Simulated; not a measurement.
# Se8Li2, r2SCAN: a self-consistent calculation at fixed positions

Program: an electronic-structure code (development build), plane waves with its own PAW datasets. The cell is a known structure type with other elements put in, at an estimated volume, with no exact symmetry. It was generated, and needn't be a real material.

## Input

Lengths are in Å, energies in eV and positions fractional. Keys for the starting density, mixing and convergence are left out.

```yaml
crystal:
  lattice:
    - [6.06191742, -0.20246495, 4.92824807]
    - [-0.15288661, 6.42062481, -0.07712728]
    - [-2.0256363, -0.00968232, 4.89095379]
  atoms:
    - { symbol: Se, position: [0.343163, 0.747636, 0.586413] }
    - { symbol: Se, position: [0.654969, 0.243356, 0.41368] }
    - { symbol: Se, position: [0.839257, 0.02969, 0.29179] }
    - { symbol: Se, position: [0.177743, 0.521599, 0.699852] }
    - { symbol: Se, position: [0.180284, 0.971216, 0.697178] }
    - { symbol: Se, position: [0.831295, 0.474412, 0.310675] }
    - { symbol: Li, position: [0.200113, 0.247137, 0.129982] }
    - { symbol: Li, position: [0.804767, 0.751409, 0.856911] }
    - { symbol: Se, position: [0.622782, 0.253329, 0.822246] }
    - { symbol: Se, position: [0.373168, 0.757894, 0.19082] }
kpoints:
  mp_grid: { grid: [3, 3, 4], shift: [0.0, 0.0, 0.0] }
magnetization:
  spin_polarized: true
scf:
  occupations: { method: fermi_dirac }
hamiltonian:
  pseudopotentials: { kind: paw }
  xc: r2scan
basis:
  ecutwfc: 500
```

## Result

- Free energy: -44226.7062 eV per cell, -4422.6706 eV per atom (its zero depends on the PAW datasets)
- Energy extrapolated to zero smearing: -44226.6194 eV per cell
- Valence electrons: 134
- k-points at the start of the run: 19
- Spin: collinear, with every site's spin moment under 0.01 μB

Electrons near each atom are the smooth valence density's integral over a sphere (radii in Å: Se 1.40, Li 1.40). The spheres may overlap, only waves up to 11 Å⁻¹ are summed, and the values aren't ionic charges.

| Atom | Electrons |
|---|---|
| Se 1 | 16.88 |
| Se 2 | 16.39 |
| Se 3 | 15.41 |
| Se 4 | 15.79 |
| Se 5 | 15.57 |
| Se 6 | 15.57 |
| Li 7 | 2.25 |
| Li 8 | 2.23 |
| Se 9 | 15.26 |
| Se 10 | 15.37 |

Long-wave Fourier components of the smooth valence density, as its integral over the cell times exp(-iG·r), in electrons:

| h k l | d, Å | Re | Im |
|---|---|---|---|
| 1 0 0 | 7.478 | -7.88 | -1.68 |
| 0 1 0 | 6.414 | 0.72 | -0.44 |
| 0 0 1 | 5.073 | -26.6 | -0.24 |
| 1 -1 0 | 5.001 | -45.7 | -0.34 |
| 1 0 1 | 4.899 | 34.0 | -0.82 |
| 1 1 0 | 4.746 | 44.7 | -0.59 |
| 0 1 1 | 4.001 | 0.57 | -2.83 |
| 0 1 -1 | 3.957 | 1.65 | 0.76 |
| 1 -1 1 | 3.938 | 29.8 | 0.42 |
| 1 1 1 | 3.850 | -28.5 | 0.73 |
| 2 0 0 | 3.739 | -39.4 | 2.44 |
| 1 0 -1 | 3.731 | -34.7 | 2.48 |
| 2 0 1 | 3.531 | 60.4 | -4.51 |
| 2 -1 0 | 3.308 | 40.4 | 2.17 |

This state isn't known to be the ground state.
